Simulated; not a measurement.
# Li8Na4, r2SCAN: a self-consistent calculation at fixed positions

Program: an electronic-structure code (development build), plane waves with its own PAW datasets. The cell is a known structure type with other elements put in, at an estimated volume. It was generated, and needn't be a real material.

## Input

Lengths are in Å, energies in eV and positions fractional. Keys for the starting density, mixing and convergence are left out.

```yaml
crystal:
  lattice:
    - [5.692339, 0.0, 0.0]
    - [0.0, 6.162437, 0.0]
    - [-0.864506, 0.0, 5.812288]
  atoms:
    - { symbol: Li, position: [0.401, 0.109, 0.216] }
    - { symbol: Li, position: [0.599, 0.609, 0.284] }
    - { symbol: Li, position: [0.599, 0.891, 0.784] }
    - { symbol: Li, position: [0.401, 0.391, 0.716] }
    - { symbol: Na, position: [0.214, 0.447, 0.305] }
    - { symbol: Na, position: [0.786, 0.947, 0.195] }
    - { symbol: Na, position: [0.786, 0.553, 0.695] }
    - { symbol: Na, position: [0.214, 0.053, 0.805] }
    - { symbol: Li, position: [0.923, 0.27, 0.005] }
    - { symbol: Li, position: [0.077, 0.77, 0.495] }
    - { symbol: Li, position: [0.077, 0.73, 0.995] }
    - { symbol: Li, position: [0.923, 0.23, 0.505] }
kpoints:
  mp_grid: { grid: [3, 3, 3], shift: [0.5, 0.5, 0.5] }
magnetization:
  spin_polarized: false
scf:
  occupations: { method: methfessel_paxton, width: 0.2063 }
  lower_state_search: "off"
hamiltonian:
  pseudopotentials: { kind: paw }
  xc: r2scan
basis:
  ecutwfc: 500
```

## Result

- Free energy: -7589.0636 eV per cell, -632.4220 eV per atom (its zero depends on the PAW datasets)
- Energy extrapolated to zero smearing: -7589.0675 eV per cell
- Valence electrons: 60
- k-points at the start of the run: 10
- Spin: not polarised

Electrons near each atom are the smooth valence density's integral over a sphere (radii in Å: Li 1.40, Na 1.40). The spheres may overlap, only waves up to 11 Å⁻¹ are summed, and the values aren't ionic charges.

| Atom | Electrons |
|---|---|
| Li 1 | 2.60 |
| Li 2 | 2.60 |
| Li 3 | 2.60 |
| Li 4 | 2.60 |
| Na 5 | 8.53 |
| Na 6 | 8.53 |
| Na 7 | 8.53 |
| Na 8 | 8.53 |
| Li 9 | 2.67 |
| Li 10 | 2.67 |
| Li 11 | 2.67 |
| Li 12 | 2.67 |

Long-wave Fourier components of the smooth valence density, as its integral over the cell times exp(-iG·r), in electrons:

| h k l | d, Å | Re | Im |
|---|---|---|---|
| 1 0 0 | 5.630 | 7.88 | 0.00 |
| 0 1 1 | 4.228 | 9.85 | 0.00 |
| 0 1 -1 | 4.228 | 9.85 | 0.00 |
| 1 1 0 | 4.157 | -8.58 | 0.00 |
| 1 -1 0 | 4.157 | 8.58 | 0.00 |
| 1 1 -1 | 3.570 | -20.6 | 0.00 |
| 1 -1 -1 | 3.570 | -20.6 | 0.00 |
| 1 1 1 | 3.220 | 20.1 | 0.00 |
| 1 -1 1 | 3.220 | 20.1 | 0.00 |
| 0 2 0 | 3.081 | 15.3 | 0.00 |
| 0 0 2 | 2.906 | -19.3 | 0.00 |
| 2 0 0 | 2.815 | -16.9 | 0.00 |
| 1 0 -2 | 2.753 | -7.86 | 0.00 |
| 0 2 1 | 2.722 | 8.29 | 0.00 |

This state isn't known to be the ground state.
